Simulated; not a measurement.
# Pt4Mn4Sb4, PBE: a self-consistent calculation at fixed positions

Program: an electronic-structure code (development build), plane waves with its own PAW datasets. The cell is a slab in vacuum. It was generated, and needn't be a real material.

## Input

Lengths are in Å, energies in eV and positions fractional. Keys for the starting density, mixing and convergence are left out.

```yaml
crystal:
  lattice:
    - [4.443518, 0.0, 0.0]
    - [2.269548, -3.855337, 0.0]
    - [0.0, 0.0, 28.041459]
  atoms:
    - { symbol: Pt, position: [0.416958, 0.395089, 0.067977] }
    - { symbol: Pt, position: [0.798351, 0.675161, 0.201085] }
    - { symbol: Pt, position: [0.149904, 0.970862, 0.337498] }
    - { symbol: Pt, position: [0.470573, 0.27154, 0.469543] }
    - { symbol: Mn, position: [0.084777, 0.072872, 0.033715] }
    - { symbol: Mn, position: [0.433245, 0.373422, 0.165965] }
    - { symbol: Mn, position: [0.783815, 0.668027, 0.301429] }
    - { symbol: Mn, position: [0.134113, 0.94939, 0.435302] }
    - { symbol: Sb, position: [0.765191, 0.713176, 0.101757] }
    - { symbol: Sb, position: [0.105655, 0.012015, 0.233572] }
    - { symbol: Sb, position: [0.4724, 0.305282, 0.36975] }
    - { symbol: Sb, position: [0.815757, 0.616072, 0.501751] }
kpoints:
  mp_grid: { grid: [5, 5, 1], shift: [0.0, 0.0, 0.0] }
magnetization:
  spin_polarized: false
scf:
  occupations: { method: fermi_dirac }
  lower_state_search: "off"
hamiltonian:
  pseudopotentials: { kind: paw }
  xc: pbe
basis:
  ecutwfc: 420
```

## Result

- Free energy: -91618.1499 eV per cell, -7634.8458 eV per atom (its zero depends on the PAW datasets)
- Energy extrapolated to zero smearing: -91617.4903 eV per cell
- Valence electrons: 192
- k-points at the start of the run: 13
- Spin: not polarised

Electrons near each atom are the smooth valence density's integral over a sphere (radii in Å: Pt 1.40, Mn 1.40, Sb 1.40). The spheres may overlap, only waves up to 11 Å⁻¹ are summed, and the values aren't ionic charges.

| Atom | Electrons |
|---|---|
| Pt 1 | 16.95 |
| Pt 2 | 17.04 |
| Pt 3 | 17.01 |
| Pt 4 | 17.00 |
| Mn 5 | 13.96 |
| Mn 6 | 14.14 |
| Mn 7 | 14.10 |
| Mn 8 | 14.12 |
| Sb 9 | 13.08 |
| Sb 10 | 13.07 |
| Sb 11 | 13.08 |
| Sb 12 | 13.04 |

Long-wave Fourier components of the smooth valence density, as its integral over the cell times exp(-iG·r), in electrons:

| h k l | d, Å | Re | Im |
|---|---|---|---|
| 0 0 1 | 28.041 | -13.1 | -114 |
| 0 0 2 | 14.021 | 13.6 | -3.21 |
| 0 0 3 | 9.347 | -14.2 | -38.9 |
| 0 0 4 | 7.010 | 11.6 | -5.05 |
| 0 0 5 | 5.608 | -13.7 | -22.5 |
| 0 0 6 | 4.674 | 18.7 | -14.2 |
| 0 0 7 | 4.006 | -37.9 | -40.8 |
| 1 1 0 | 3.871 | -0.02 | 3.39 |
| 0 1 0 | 3.855 | -0.93 | -0.07 |
| 1 1 1 | 3.834 | -1.09 | 1.24 |
| 1 1 -1 | 3.834 | 0.39 | -0.84 |
| 1 0 0 | 3.829 | 0.16 | -3.27 |
| 0 1 1 | 3.819 | -0.90 | -1.55 |
| 0 1 -1 | 3.819 | -17.3 | 0.82 |

This state isn't known to be the ground state.
